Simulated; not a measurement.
# Bi4Cu4, a composed functional: a self-consistent calculation at fixed positions

Program: an electronic-structure code (development build), plane waves with its own PAW datasets. The cell is strained, with displaced atoms. It was generated, and needn't be a real material.

## Input

Lengths are in Å, energies in eV and positions fractional. Keys for the starting density, mixing and convergence are left out.

```yaml
crystal:
  lattice:
    - [5.164044, 0.029019, 0.027912]
    - [0.02366, 4.193001, 0.002673]
    - [0.042315, 0.004971, 7.907085]
  atoms:
    - { symbol: Bi, position: [0.258158, 0.496454, 0.191155] }
    - { symbol: Bi, position: [0.740231, 0.509399, 0.815106] }
    - { symbol: Cu, position: [0.255576, 0.011336, 0.415696] }
    - { symbol: Cu, position: [0.754127, 0.989564, 0.573792] }
    - { symbol: Bi, position: [0.251964, 0.998114, 0.769552] }
    - { symbol: Bi, position: [0.743426, 0.02977, 0.23442] }
    - { symbol: Cu, position: [0.006142, 0.489891, 0.507282] }
    - { symbol: Cu, position: [0.469601, 0.50084, 0.498338] }
kpoints:
  mp_grid: { grid: [2, 3, 2], shift: [0, 0, 0] }
magnetization:
  spin_polarized: false
scf:
  occupations: { method: fermi_dirac }
hamiltonian:
  pseudopotentials: { kind: paw }
  xc:
    exchange: pbe
    correlation: pbe
    exx: { coeff: 0.182, omega: 0.172 }
basis:
  ecutwfc: 420
```

## Result

The hybrid ran on the mesh above. Its free energy and density were then corrected to a 4×4×3 mesh, by adding the change that a PBE run showed between the two meshes.

- Free energy: -76094.4205 eV per cell, -9511.8026 eV per atom (its zero depends on the PAW datasets)
- Valence electrons: 136
- k-points at the start of the run: 8
- Spin: not polarised

Electrons near each atom are the smooth valence density's integral over a sphere (radii in Å: Bi 1.40, Cu 1.40). The spheres may overlap, only waves up to 11 Å⁻¹ are summed, and the values aren't ionic charges.

| Atom | Electrons |
|---|---|
| Bi 1 | 12.89 |
| Bi 2 | 12.80 |
| Cu 3 | 18.74 |
| Cu 4 | 18.67 |
| Bi 5 | 12.75 |
| Bi 6 | 12.78 |
| Cu 7 | 18.68 |
| Cu 8 | 18.71 |

Long-wave Fourier components of the smooth valence density, as the integral over the cell of the density times exp(-iG·r), in electrons:

| h k l | d, Å | Re | Im |
|---|---|---|---|
| 0 0 1 | 7.907 | -55.2 | -0.66 |
| 1 0 0 | 5.164 | -1.81 | -3.95 |
| 1 0 1 | 4.345 | -15.0 | 5.03 |
| 1 0 -1 | 4.302 | 13.6 | 1.75 |
| 0 1 0 | 4.193 | -0.25 | -2.49 |
| 0 0 2 | 3.953 | 16.0 | 1.07 |
| 0 1 1 | 3.706 | -4.91 | -0.23 |
| 0 1 -1 | 3.702 | 2.28 | 2.13 |
| 1 1 0 | 3.273 | -0.96 | 2.43 |
| 1 -1 0 | 3.237 | 1.24 | 4.28 |
| 1 0 2 | 3.155 | 18.2 | -3.88 |
| 1 0 -2 | 3.123 | -15.6 | 1.10 |
| 1 1 1 | 3.032 | 18.9 | -5.02 |
| 1 1 -1 | 3.016 | -14.1 | -1.72 |

This state isn't known to be the ground state.
